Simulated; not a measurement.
# SrO8B2SnCr2Br2, a composed functional: a self-consistent calculation at fixed positions

Program: an electronic-structure code (development build), plane waves with its own PAW datasets. The cell is a stack of two films. It was generated, and needn't be a real material.

## Input

Lengths are in Å, energies in eV and positions fractional. Keys for the starting density, mixing and convergence are left out.

```yaml
crystal:
  lattice:
    - [4.461538, 0.008148, 0.03633]
    - [1.268076, 8.761696, 0.02353]
    - [0.050151, 0.009303, 6.182161]
  atoms:
    - { symbol: Sr, position: [0.069539, 0.930899, 0.190202] }
    - { symbol: O, position: [0.296777, 0.485828, 0.444755] }
    - { symbol: O, position: [0.360286, 0.663384, 0.212924] }
    - { symbol: O, position: [0.923333, 0.624986, 0.256963] }
    - { symbol: O, position: [0.424112, 0.031453, 0.445619] }
    - { symbol: O, position: [0.731468, 0.217046, 0.207845] }
    - { symbol: O, position: [0.135513, 0.2438, 0.140546] }
    - { symbol: B, position: [0.218694, 0.602916, 0.34407] }
    - { symbol: B, position: [0.822697, 0.28266, 0.020674] }
    - { symbol: Sn, position: [0.345748, 0.248485, 0.455328] }
    - { symbol: Cr, position: [0.186229, 0.952548, 0.688485], spin: 3.0 }
    - { symbol: Cr, position: [0.691844, 0.720381, 0.8776], spin: 3.0 }
    - { symbol: O, position: [0.185252, 0.8169, 0.854652] }
    - { symbol: O, position: [0.74463, 0.867015, 0.676781] }
    - { symbol: Br, position: [0.197263, 0.169545, 0.885082] }
    - { symbol: Br, position: [0.72736, 0.496699, 0.649734] }
kpoints:
  mp_grid: { grid: [4, 2, 3], shift: [0.5, 0.0, 0.0] }
magnetization:
  spin_polarized: true
scf:
  occupations: { method: fermi_dirac, width: 0.0656 }
hamiltonian:
  pseudopotentials: { kind: paw }
  xc:
    exchange: { pbe: { weight: 1.0, kappa: 0.924, mu: 0.1184 } }
    correlation: pbesol
basis:
  ecutwfc: 420
```

## Result

- Free energy: -26376.1651 eV per cell, -1648.5103 eV per atom (its zero depends on the PAW datasets)
- Energy extrapolated to zero smearing: -26376.1126 eV per cell
- Valence electrons: 120
- k-points at the start of the run: 12
- Spin: collinear
- Total spin moment of the cell: about 5.4 μB

Electrons near each atom are the smooth valence density's integral over a sphere (radii in Å: Sr 1.40, O 0.95, B 1.15, Sn 1.40, Cr 1.40, Br 1.40). The spheres may overlap, only waves up to 11 Å⁻¹ are summed, and the values aren't ionic charges. The spin moments are the program's own, from other spheres that don't overlap.

| Atom | Electrons | Spin moment, μB |
|---|---|---|
| Sr 1 | 8.13 | 0.02 |
| O 2 | 6.01 | -0.05 |
| O 3 | 5.94 | -0.15 |
| O 4 | 5.62 | -0.32 |
| O 5 | 5.69 | -0.05 |
| O 6 | 5.81 | 0.01 |
| O 7 | 5.90 | 0.01 |
| B 8 | 6.93 | 0.00 |
| B 9 | 3.80 | 0.03 |
| Sn 10 | 12.50 | 0.00 |
| Cr 11 | 14.68 | 1.73 |
| Cr 12 | 13.28 | 2.49 |
| O 13 | 5.83 | -0.04 |
| O 14 | 5.55 | -0.14 |
| Br 15 | 7.09 | 0.00 |
| Br 16 | 6.04 | -0.06 |

Long-wave Fourier components of the smooth valence density, as its integral over the cell times exp(-iG·r), in electrons:

| h k l | d, Å | Re | Im |
|---|---|---|---|
| 0 1 0 | 8.759 | 12.7 | 6.74 |
| 0 0 1 | 6.181 | -6.07 | 0.24 |
| 0 1 1 | 5.058 | -15.2 | 23.8 |
| 0 1 -1 | 5.043 | 18.1 | -0.77 |
| 1 0 0 | 4.414 | 2.27 | -18.5 |
| 0 2 0 | 4.380 | -12.5 | -2.17 |
| 1 1 0 | 4.194 | -5.66 | -9.80 |
| 1 -1 0 | 3.730 | 18.2 | -16.7 |
| 1 0 1 | 3.619 | 5.43 | 12.1 |
| 0 2 1 | 3.579 | -37.6 | 1.57 |
| 0 2 -1 | 3.569 | -3.39 | -10.7 |
| 1 0 -1 | 3.566 | 18.8 | 15.8 |
| 1 1 1 | 3.497 | 24.0 | -18.6 |
| 1 1 -1 | 3.444 | -7.98 | -8.88 |

This state isn't known to be the ground state.
